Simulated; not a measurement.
# Au4I4, a composed functional: a self-consistent calculation at fixed positions

Program: an electronic-structure code (development build), plane waves with its own PAW datasets. The cell is a crystal's, with a point defect. It was generated, and needn't be a real material.

## Input

Lengths are in Å, energies in eV and positions fractional. Keys for the starting density, mixing and convergence are left out.

```yaml
crystal:
  lattice:
    - [4.354022, -0.003312, -0.005245]
    - [-0.003312, 4.354435, 0.012771]
    - [-0.016554, 0.040308, 13.750499]
  atoms:
    - { symbol: Au, position: [0.99035, 0.959111, 0.985773] }
    - { symbol: Au, position: [0.527852, 0.044399, 0.512856] }
    - { symbol: Au, position: [0.497445, 0.558862, 0.994017] }
    - { symbol: I, position: [0.994441, 0.523298, 0.510274] }
    - { symbol: I, position: [0.268772, 0.300513, 0.145619] }
    - { symbol: I, position: [0.208212, 0.221959, 0.63389] }
    - { symbol: I, position: [0.748604, 0.714163, 0.362373] }
    - { symbol: Au, position: [0.755316, 0.708527, 0.856285] }
kpoints:
  mp_grid: { grid: [4, 4, 2], shift: [0.5, 0.0, 0.0] }
magnetization:
  spin_polarized: false
scf:
  occupations: { method: gaussian, width: 0.1419 }
  lower_state_search: "off"
hamiltonian:
  pseudopotentials: { kind: paw }
  xc: { exchange: { pbe: 0.46, slater: 0.54 }, correlation: vwn5 }
basis:
  ecutwfc: 420
```

## Result

- Free energy: -81975.2304 eV per cell, -10246.9038 eV per atom (its zero depends on the PAW datasets)
- Energy extrapolated to zero smearing: -81975.2304 eV per cell
- Valence electrons: 144
- k-points at the start of the run: 16
- Spin: not polarised

Electrons near each atom are the smooth valence density's integral over a sphere (radii in Å: Au 1.40, I 1.40). The spheres may overlap, only waves up to 11 Å⁻¹ are summed, and the values aren't ionic charges.

| Atom | Electrons |
|---|---|
| Au 1 | 17.91 |
| Au 2 | 18.12 |
| Au 3 | 18.06 |
| I 4 | 15.61 |
| I 5 | 15.10 |
| I 6 | 15.60 |
| I 7 | 15.31 |
| Au 8 | 18.11 |

Long-wave Fourier components of the smooth valence density, as its integral over the cell times exp(-iG·r), in electrons:

| h k l | d, Å | Re | Im |
|---|---|---|---|
| 0 0 1 | 13.750 | 1.95 | 6.07 |
| 0 0 2 | 6.875 | 54.0 | 1.65 |
| 0 0 3 | 4.583 | -1.95 | 14.1 |
| 0 1 0 | 4.354 | -6.33 | 8.95 |
| 1 0 0 | 4.354 | 0.33 | 6.22 |
| 0 1 1 | 4.158 | -7.67 | 17.9 |
| 1 0 -1 | 4.154 | 1.94 | -5.43 |
| 1 0 1 | 4.148 | -3.94 | 3.48 |
| 0 1 -1 | 4.144 | -3.23 | 7.75 |
| 0 1 2 | 3.688 | -44.2 | 1.92 |
| 1 0 -2 | 3.682 | 45.2 | 1.92 |
| 1 0 2 | 3.674 | -48.9 | 3.32 |
| 0 1 -2 | 3.669 | 51.2 | 9.36 |
| 0 0 4 | 3.438 | 5.08 | -1.79 |

This state isn't known to be the ground state.
